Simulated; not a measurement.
# Os2Si2Ce, a composed functional: a self-consistent calculation at fixed positions

Program: an electronic-structure code (development build), plane waves with its own PAW datasets. The cell is a known structure type with other elements put in, at an estimated volume. It was generated, and needn't be a real material.

## Input

Lengths are in Å, energies in eV and positions fractional. Keys for the starting density, mixing and convergence are left out.

```yaml
crystal:
  lattice:
    - [0.0, 4.229221, 0.0]
    - [4.229221, 0.0, 0.0]
    - [2.11461, 2.11461, -5.066051]
  atoms:
    - { symbol: Os, position: [0.75, 0.25, 0.5] }
    - { symbol: Os, position: [0.25, 0.75, 0.5] }
    - { symbol: Si, position: [0.375, 0.375, 0.25] }
    - { symbol: Si, position: [0.625, 0.625, 0.75] }
    - { symbol: Ce, position: [0.0, 0.0, 0.0] }
kpoints:
  mp_grid: { grid: [5, 5, 4], shift: [0.0, 0.0, 0.5] }
magnetization:
  spin_polarized: false
scf:
  occupations: { method: fermi_dirac, width: 0.0205 }
  lower_state_search: "off"
hamiltonian:
  pseudopotentials: { kind: paw }
  xc: { exchange: { slater: 0.74, pbe: 0.26 }, correlation: lyp }
basis:
  ecutwfc: 420
```

## Result

- Free energy: -29821.2277 eV per cell, -5964.2455 eV per atom (its zero depends on the PAW datasets)
- Energy extrapolated to zero smearing: -29821.2227 eV per cell
- Valence electrons: 52
- k-points at the start of the run: 30
- Spin: not polarised

Electrons near each atom are the smooth valence density's integral over a sphere (radii in Å: Os 1.40, Si 1.40, Ce 1.40). The spheres may overlap, only waves up to 11 Å⁻¹ are summed, and the values aren't ionic charges.

| Atom | Electrons |
|---|---|
| Os 1 | 14.95 |
| Os 2 | 14.95 |
| Si 3 | 3.84 |
| Si 4 | 3.84 |
| Ce 5 | 9.28 |

Long-wave Fourier components of the smooth valence density, as its integral over the cell times exp(-iG·r), in electrons:

| h k l | d, Å | Re | Im |
|---|---|---|---|
| 0 0 1 | 5.066 | -17.8 | 0.00 |
| 0 1 0 | 3.903 | 3.89 | 0.00 |
| 0 1 1 | 3.903 | 3.89 | 0.00 |
| 1 0 0 | 3.903 | 3.89 | 0.00 |
| 1 0 1 | 3.903 | 3.89 | 0.00 |
| 1 -1 0 | 2.990 | -11.5 | 0.00 |
| 1 1 1 | 2.990 | -11.5 | 0.00 |
| 0 1 2 | 2.639 | 4.52 | 0.00 |
| 0 1 -1 | 2.639 | 4.52 | 0.00 |
| 1 0 2 | 2.639 | 4.52 | 0.00 |
| 1 0 -1 | 2.639 | 4.52 | 0.00 |
| 1 1 0 | 2.575 | 18.4 | 0.00 |
| 1 1 2 | 2.575 | 18.4 | 0.00 |
| 1 -1 1 | 2.575 | 18.4 | 0.00 |

This state isn't known to be the ground state.
